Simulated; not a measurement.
# MnO3Sr, PBE: a self-consistent calculation at fixed positions

Program: an electronic-structure code (development build), plane waves with its own PAW datasets. The cell is a known structure type with other elements put in, at an estimated volume. It was generated, and needn't be a real material.

## Input

Lengths are in Å, energies in eV and positions fractional. Keys for the starting density, mixing and convergence are left out.

```yaml
crystal:
  lattice:
    - [3.80387403, 0.0, 0.0]
    - [0.0, 3.80387403, 0.0]
    - [0.0, 0.0, 3.80387403]
  atoms:
    - { symbol: Mn, position: [0.0, 0.0, 0.0], spin: -0.1 }
    - { symbol: O, position: [0.5, 0.0, 0.0] }
    - { symbol: O, position: [0.0, 0.5, 0.0] }
    - { symbol: O, position: [0.0, 0.0, 0.5] }
    - { symbol: Sr, position: [0.5, 0.5, 0.5] }
kpoints:
  mp_grid: { grid: [5, 5, 5], shift: [0.0, 0.0, 0.0] }
magnetization:
  spin_polarized: true
scf:
  occupations: { method: fermi_dirac, width: 0.0358 }
hamiltonian:
  pseudopotentials: { kind: paw }
  xc: pbe
basis:
  ecutwfc: 420
```

## Result

- Free energy: -9149.0764 eV per cell, -1829.8153 eV per atom (its zero depends on the PAW datasets)
- Energy extrapolated to zero smearing: -9149.0719 eV per cell
- Valence electrons: 43
- k-points at the start of the run: 10
- Spin: collinear
- Total spin moment of the cell: about -3.0 μB

Electrons near each atom are the smooth valence density's integral over a sphere (radii in Å: Mn 1.40, O 0.95, Sr 1.40). The spheres may overlap, only waves up to 11 Å⁻¹ are summed, and the values aren't ionic charges. The spin moments are the program's own, from other spheres that don't overlap.

| Atom | Electrons | Spin moment, μB |
|---|---|---|
| Mn 1 | 15.81 | -2.35 |
| O 2 | 5.72 | -0.08 |
| O 3 | 5.72 | -0.08 |
| O 4 | 5.72 | -0.08 |
| Sr 5 | 8.11 | -0.01 |

Long-wave Fourier components of the smooth valence density, as its integral over the cell times exp(-iG·r), in electrons:

| h k l | d, Å | Re | Im |
|---|---|---|---|
| 0 0 1 | 3.804 | 10.6 | 0.00 |
| 0 1 0 | 3.804 | 10.6 | 0.00 |
| 1 0 0 | 3.804 | 10.6 | 0.00 |
| 0 1 1 | 2.690 | 9.35 | 0.00 |
| 0 1 -1 | 2.690 | 9.35 | 0.00 |
| 1 0 1 | 2.690 | 9.35 | 0.00 |
| 1 0 -1 | 2.690 | 9.35 | 0.00 |
| 1 1 0 | 2.690 | 9.35 | 0.00 |
| 1 -1 0 | 2.690 | 9.35 | 0.00 |
| 1 1 1 | 2.196 | -4.98 | 0.00 |
| 1 1 -1 | 2.196 | -4.98 | 0.00 |
| 1 -1 1 | 2.196 | -4.98 | 0.00 |
| 1 -1 -1 | 2.196 | -4.98 | 0.00 |
| 0 0 2 | 1.902 | 17.5 | 0.00 |

This state isn't known to be the ground state.
